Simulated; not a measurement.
# SCu, r2SCAN: a self-consistent calculation at fixed positions

Program: an electronic-structure code (development build), plane waves with its own PAW datasets. The system is an isolated atom, molecule or cluster in a periodic box.

## Input

Lengths are in Å, energies in eV and positions fractional. Keys for the starting density, mixing and convergence are left out.

```yaml
crystal:
  lattice:
    - [10.586191, 0.0, 0.0]
    - [0.0, 10.12068, 0.0]
    - [0.0, 0.0, 12.095376]
  atoms:
    - { symbol: S, position: [0.261893, 0.435492, 0.118423] }
    - { symbol: Cu, position: [0.328423, 0.473051, 0.946961] }
kpoints:
  mp_grid: { grid: [1, 1, 1], shift: [0.0, 0.0, 0.0] }
magnetization:
  spin_polarized: false
scf:
  occupations: { method: fermi_dirac, width: 0.0573 }
  lower_state_search: "off"
hamiltonian:
  pseudopotentials: { kind: paw }
  xc: r2scan
basis:
  ecutwfc: 500
```

## Result

- Free energy: -7532.8759 eV per cell, -3766.4379 eV per atom (its zero depends on the PAW datasets)
- Energy extrapolated to zero smearing: -7532.8114 eV per cell
- Valence electrons: 25
- k-points at the start of the run: 1
- Spin: not polarised

Electrons near each atom are the smooth valence density's integral over a sphere (radii in Å: S 1.32, Cu 1.40). The spheres may overlap, only waves up to 11 Å⁻¹ are summed, and the values aren't ionic charges.

| Atom | Electrons |
|---|---|
| S 1 | 4.99 |
| Cu 2 | 18.09 |

Long-wave Fourier components of the smooth valence density, as its integral over the cell times exp(-iG·r), in electrons:

| h k l | d, Å | Re | Im |
|---|---|---|---|
| 0 0 1 | 12.095 | 21.8 | 1.87 |
| 1 0 0 | 10.586 | -9.04 | -21.9 |
| 0 1 0 | 10.121 | -23.3 | -5.37 |
| 1 0 1 | 7.966 | -6.92 | -21.5 |
| 1 0 -1 | 7.966 | -9.69 | -16.7 |
| 0 1 1 | 7.762 | -20.9 | -6.74 |
| 0 1 -1 | 7.762 | -20.0 | -2.21 |
| 1 1 0 | 7.315 | 3.86 | 22.0 |
| 1 -1 0 | 7.315 | 13.4 | 18.8 |
| 1 1 1 | 6.260 | 1.89 | 22.1 |
| 1 1 -1 | 6.260 | 6.10 | 16.5 |
| 1 -1 1 | 6.260 | 10.5 | 18.3 |
| 1 -1 -1 | 6.260 | 13.3 | 14.5 |
| 0 0 2 | 6.048 | 14.3 | 5.62 |

This state isn't known to be the ground state.
